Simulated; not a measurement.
# NiMn3N, LC-ωPBE: a self-consistent calculation at fixed positions

Program: an electronic-structure code (development build), plane waves with its own PAW datasets. The cell is strained, with displaced atoms. It was generated, and needn't be a real material.

## Input

Lengths are in Å, energies in eV and positions fractional. Keys for the starting density, mixing and convergence are left out.

```yaml
crystal:
  lattice:
    - [3.993955, 0.01724, 0.011895]
    - [0.01724, 3.997483, 0.033461]
    - [0.011895, 0.033461, 4.024213]
  atoms:
    - { symbol: Ni, position: [0.941254, 0.948268, 0.030155], spin: 2.0 }
    - { symbol: Mn, position: [0.968175, 0.518386, 0.503591], spin: 4.5 }
    - { symbol: Mn, position: [0.46534, 0.993792, 0.487301], spin: 4.5 }
    - { symbol: Mn, position: [0.443806, 0.461969, 0.955331], spin: 4.5 }
    - { symbol: "N", position: [0.454636, 0.504748, 0.472431], spin: 0.0 }
kpoints:
  mp_grid: { grid: [5, 5, 5], shift: [0, 0, 0] }
magnetization:
  spin_polarized: true
scf:
  occupations: { method: methfessel_paxton, width: 0.1417 }
hamiltonian:
  pseudopotentials: { kind: paw }
  xc: lc_wpbe
basis:
  ecutwfc: 420
```

## Result

- Free energy: -17921.4580 eV per cell, -3584.2916 eV per atom (its zero depends on the PAW datasets)
- Energy extrapolated to zero smearing: -17921.4580 eV per cell
- Valence electrons: 68
- k-points at the start of the run: 63
- Spin: collinear
- Total spin moment of the cell: about 12.0 μB

Electrons near each atom are the smooth valence density's integral over a sphere (radii in Å: Ni 1.38, Mn 1.40, N 1.02). The spheres may overlap, only waves up to 11 Å⁻¹ are summed, and the values aren't ionic charges. The spin moments are the program's own, from other spheres that don't overlap.

| Atom | Electrons | Spin moment, μB |
|---|---|---|
| Ni 1 | 17.36 | 0.94 |
| Mn 2 | 14.62 | 3.41 |
| Mn 3 | 14.58 | 3.43 |
| Mn 4 | 14.51 | 3.45 |
| N 5 | 5.16 | -0.14 |

Long-wave Fourier components of the smooth valence density, as the integral over the cell of the density times exp(-iG·r), in electrons:

| h k l | d, Å | Re | Im |
|---|---|---|---|
| 0 0 1 | 4.024 | -1.37 | -0.94 |
| 0 1 0 | 3.997 | -1.03 | 4.06 |
| 1 0 0 | 3.994 | -0.78 | 0.03 |
| 0 1 1 | 2.860 | 7.64 | -5.32 |
| 1 0 1 | 2.843 | 7.54 | -0.97 |
| 1 1 0 | 2.837 | 1.98 | 11.5 |
| 1 0 -1 | 2.826 | 4.54 | 5.79 |
| 1 -1 0 | 2.813 | 6.84 | -2.12 |
| 0 1 -1 | 2.812 | 4.63 | 5.73 |
| 1 1 1 | 2.336 | 30.2 | 14.5 |
| 1 -1 -1 | 2.314 | 33.7 | 4.60 |
| 1 1 -1 | 2.302 | 29.7 | 13.8 |
| 1 -1 1 | 2.297 | 33.4 | 5.01 |
| 0 0 2 | 2.012 | 33.1 | 1.78 |

This state isn't known to be the ground state.
